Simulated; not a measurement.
# Hg4O3, PBE: a self-consistent calculation at fixed positions

Program: an electronic-structure code (development build), plane waves with its own PAW datasets. The cell is a crystal's, with a point defect. It was generated, and needn't be a real material.

## Input

Lengths are in Å, energies in eV and positions fractional. Keys for the starting density, mixing and convergence are left out.

```yaml
crystal:
  lattice:
    - [6.62007, -0.02023, -0.01266]
    - [-0.016889, 5.441877, -0.015084]
    - [-0.006742, -0.009623, 3.501822]
  atoms:
    - { symbol: Hg, position: [0.112576, 0.261994, 0.229451] }
    - { symbol: Hg, position: [0.387888, 0.750128, 0.745392] }
    - { symbol: Hg, position: [0.611674, 0.260243, 0.260766] }
    - { symbol: Hg, position: [0.88105, 0.735202, 0.747694] }
    - { symbol: O, position: [0.140729, 0.742539, 0.097182] }
    - { symbol: O, position: [0.853805, 0.252401, 0.891326] }
    - { symbol: O, position: [0.643716, 0.756157, 0.405819] }
kpoints:
  mp_grid: { grid: [3, 4, 5], shift: [0.0, 0.5, 0.5] }
magnetization:
  spin_polarized: false
scf:
  occupations: { method: fermi_dirac }
  lower_state_search: "off"
hamiltonian:
  pseudopotentials: { kind: paw }
  xc: pbe
basis:
  ecutwfc: 420
```

## Result

- Free energy: -56949.1280 eV per cell, -8135.5897 eV per atom (its zero depends on the PAW datasets)
- Energy extrapolated to zero smearing: -56949.1164 eV per cell
- Valence electrons: 98
- k-points at the start of the run: 30
- Spin: not polarised

Electrons near each atom are the smooth valence density's integral over a sphere (radii in Å: Hg 1.40, O 0.95). The spheres may overlap, only waves up to 11 Å⁻¹ are summed, and the values aren't ionic charges.

| Atom | Electrons |
|---|---|
| Hg 1 | 18.52 |
| Hg 2 | 18.63 |
| Hg 3 | 18.53 |
| Hg 4 | 18.70 |
| O 5 | 5.55 |
| O 6 | 5.56 |
| O 7 | 5.60 |

Long-wave Fourier components of the smooth valence density, as its integral over the cell times exp(-iG·r), in electrons:

| h k l | d, Å | Re | Im |
|---|---|---|---|
| 1 0 0 | 6.620 | 2.94 | 5.05 |
| 0 1 0 | 5.442 | -4.06 | 5.37 |
| 1 -1 0 | 4.216 | -4.99 | 2.86 |
| 1 1 0 | 4.191 | 1.99 | -4.00 |
| 0 0 1 | 3.502 | 3.92 | -2.42 |
| 2 0 0 | 3.310 | 4.24 | -4.51 |
| 1 0 -1 | 3.100 | 11.7 | -5.98 |
| 1 0 1 | 3.090 | 6.00 | -2.99 |
| 0 1 -1 | 2.952 | 40.8 | -5.25 |
| 0 1 1 | 2.937 | -41.5 | -4.12 |
| 2 -1 0 | 2.836 | 34.1 | 2.22 |
| 2 1 0 | 2.820 | -34.6 | -1.19 |
| 0 2 0 | 2.721 | -57.6 | 1.16 |
| 1 -1 1 | 2.696 | -7.51 | -2.96 |

This state isn't known to be the ground state.
